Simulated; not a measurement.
# SbS4Cd, r2SCAN: a self-consistent calculation at fixed positions

Program: an electronic-structure code (development build), plane waves with its own PAW datasets. The cell is a known structure type with other elements put in, then strained and with its atoms displaced. It was generated, and needn't be a real material.

## Input

Lengths are in Å, energies in eV and positions fractional. Keys for the starting density, mixing and convergence are left out.

```yaml
crystal:
  lattice:
    - [-0.010952, -0.009671, 4.237937]
    - [5.603175, -5.574035, 2.117271]
    - [5.607385, 5.567293, -2.146307]
  atoms:
    - { symbol: Sb, position: [0.952018, 0.002162, 0.985413] }
    - { symbol: S, position: [0.432804, 0.984547, 0.284851] }
    - { symbol: S, position: [0.531437, 0.251258, 0.93993] }
    - { symbol: S, position: [0.172481, 0.971493, 0.716244] }
    - { symbol: S, position: [0.884968, 0.723604, 0.032287] }
    - { symbol: Cd, position: [0.748336, 0.476156, 0.528265] }
kpoints:
  mp_grid: { grid: [5, 3, 3], shift: [0.0, 0.0, 0.0] }
magnetization:
  spin_polarized: false
scf:
  occupations: { method: methfessel_paxton, width: 0.0225 }
  lower_state_search: "off"
hamiltonian:
  pseudopotentials: { kind: paw }
  xc: r2scan
basis:
  ecutwfc: 500
```

## Result

- Free energy: -18384.9840 eV per cell, -3064.1640 eV per atom (its zero depends on the PAW datasets)
- Energy extrapolated to zero smearing: -18384.9838 eV per cell
- Valence electrons: 59
- k-points at the start of the run: 23
- Spin: not polarised

Electrons near each atom are the smooth valence density's integral over a sphere (radii in Å: Sb 1.40, S 1.32, Cd 1.40). The spheres may overlap, only waves up to 11 Å⁻¹ are summed, and the values aren't ionic charges.

| Atom | Electrons |
|---|---|
| Sb 1 | 12.98 |
| S 2 | 4.88 |
| S 3 | 5.14 |
| S 4 | 4.94 |
| S 5 | 5.01 |
| Cd 6 | 18.45 |

Long-wave Fourier components of the smooth valence density, as its integral over the cell times exp(-iG·r), in electrons:

| h k l | d, Å | Re | Im |
|---|---|---|---|
| 0 1 0 | 7.904 | 4.81 | -1.55 |
| 0 0 1 | 7.894 | 3.08 | 5.40 |
| 0 1 1 | 5.605 | 29.2 | 0.47 |
| 0 1 -1 | 5.566 | 23.5 | 4.12 |
| 1 0 -1 | 3.971 | 11.0 | -12.1 |
| 1 1 -1 | 3.967 | 3.07 | 17.2 |
| 1 1 0 | 3.957 | 9.66 | -11.1 |
| 1 0 0 | 3.954 | 7.29 | 17.1 |
| 0 2 0 | 3.952 | 25.0 | 5.10 |
| 0 0 2 | 3.947 | 24.2 | -2.38 |
| 0 2 1 | 3.544 | -13.0 | -3.24 |
| 0 1 2 | 3.541 | -7.66 | 4.69 |
| 0 2 -1 | 3.524 | -10.1 | -8.57 |
| 0 1 -2 | 3.521 | -13.2 | -9.58 |

This state isn't known to be the ground state.
